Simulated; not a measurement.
# FeKS2O8, a composed functional: a self-consistent calculation at fixed positions

Program: an electronic-structure code (development build), plane waves with its own PAW datasets. The cell matches entry 9000254 of the Crystallography Open Database, at 1.001 times its volume per atom.

## Input

Lengths are in Å, energies in eV and positions fractional. Keys for the starting density, mixing and convergence are left out.

```yaml
crystal:
  lattice:
    - [4.077091, 2.577189, 0.0]
    - [4.077091, -2.577189, 0.0]
    - [0.67301, 0.0, -7.85031]
  atoms:
    - { symbol: Fe, position: [0.0, 0.0, 0.0] }
    - { symbol: K, position: [0.0, 0.0, 0.5] }
    - { symbol: S, position: [0.3701, 0.3701, 0.798] }
    - { symbol: S, position: [0.6299, 0.6299, 0.202] }
    - { symbol: O, position: [0.2371, 0.2371, 0.9374] }
    - { symbol: O, position: [0.7629, 0.7629, 0.0626] }
    - { symbol: O, position: [0.3128, 0.3128, 0.6298] }
    - { symbol: O, position: [0.6872, 0.6872, 0.3702] }
    - { symbol: O, position: [0.7066, 0.2416, 0.8193] }
    - { symbol: O, position: [0.7584, 0.2934, 0.1807] }
    - { symbol: O, position: [0.2934, 0.7584, 0.1807] }
    - { symbol: O, position: [0.2416, 0.7066, 0.8193] }
kpoints:
  mp_grid: { grid: [4, 4, 3], shift: [0.0, 0.0, 0.0] }
magnetization:
  spin_polarized: false
scf:
  occupations: { method: fermi_dirac, width: 0.1395 }
  lower_state_search: "off"
hamiltonian:
  pseudopotentials: { kind: paw }
  xc: { exchange: { b88: 0.87, slater: 0.13 }, correlation: pbe }
basis:
  ecutwfc: 420
```

## Result

- Free energy: -12329.8397 eV per cell, -1027.4866 eV per atom (its zero depends on the PAW datasets)
- Energy extrapolated to zero smearing: -12329.6759 eV per cell
- Valence electrons: 85
- k-points at the start of the run: 17
- Spin: not polarised

Electrons near each atom are the smooth valence density's integral over a sphere (radii in Å: Fe 1.40, K 1.40, S 1.32, O 0.95). The spheres may overlap, only waves up to 11 Å⁻¹ are summed, and the values aren't ionic charges.

| Atom | Electrons |
|---|---|
| Fe 1 | 16.05 |
| K 2 | 7.82 |
| S 3 | 10.28 |
| S 4 | 10.28 |
| O 5 | 5.96 |
| O 6 | 5.96 |
| O 7 | 5.95 |
| O 8 | 5.95 |
| O 9 | 5.93 |
| O 10 | 5.93 |
| O 11 | 5.93 |
| O 12 | 5.93 |

Long-wave Fourier components of the smooth valence density, as its integral over the cell times exp(-iG·r), in electrons:

| h k l | d, Å | Re | Im |
|---|---|---|---|
| 0 0 1 | 7.850 | 22.4 | 0.00 |
| 0 1 0 | 4.352 | 9.28 | 0.00 |
| 1 0 0 | 4.352 | 9.28 | 0.00 |
| 1 1 0 | 4.062 | 20.7 | 0.00 |
| 0 0 2 | 3.925 | 6.97 | 0.00 |
| 0 1 1 | 3.883 | 23.2 | 0.00 |
| 1 0 1 | 3.883 | 23.2 | 0.00 |
| 1 1 1 | 3.741 | -6.13 | 0.00 |
| 0 1 -1 | 3.735 | -7.42 | 0.00 |
| 1 0 -1 | 3.735 | -7.42 | 0.00 |
| 1 1 -1 | 3.488 | 25.2 | 0.00 |
| 0 1 2 | 2.984 | 20.7 | 0.00 |
| 1 0 2 | 2.984 | 20.7 | 0.00 |
| 1 1 2 | 2.951 | 0.33 | 0.00 |

This state isn't known to be the ground state.
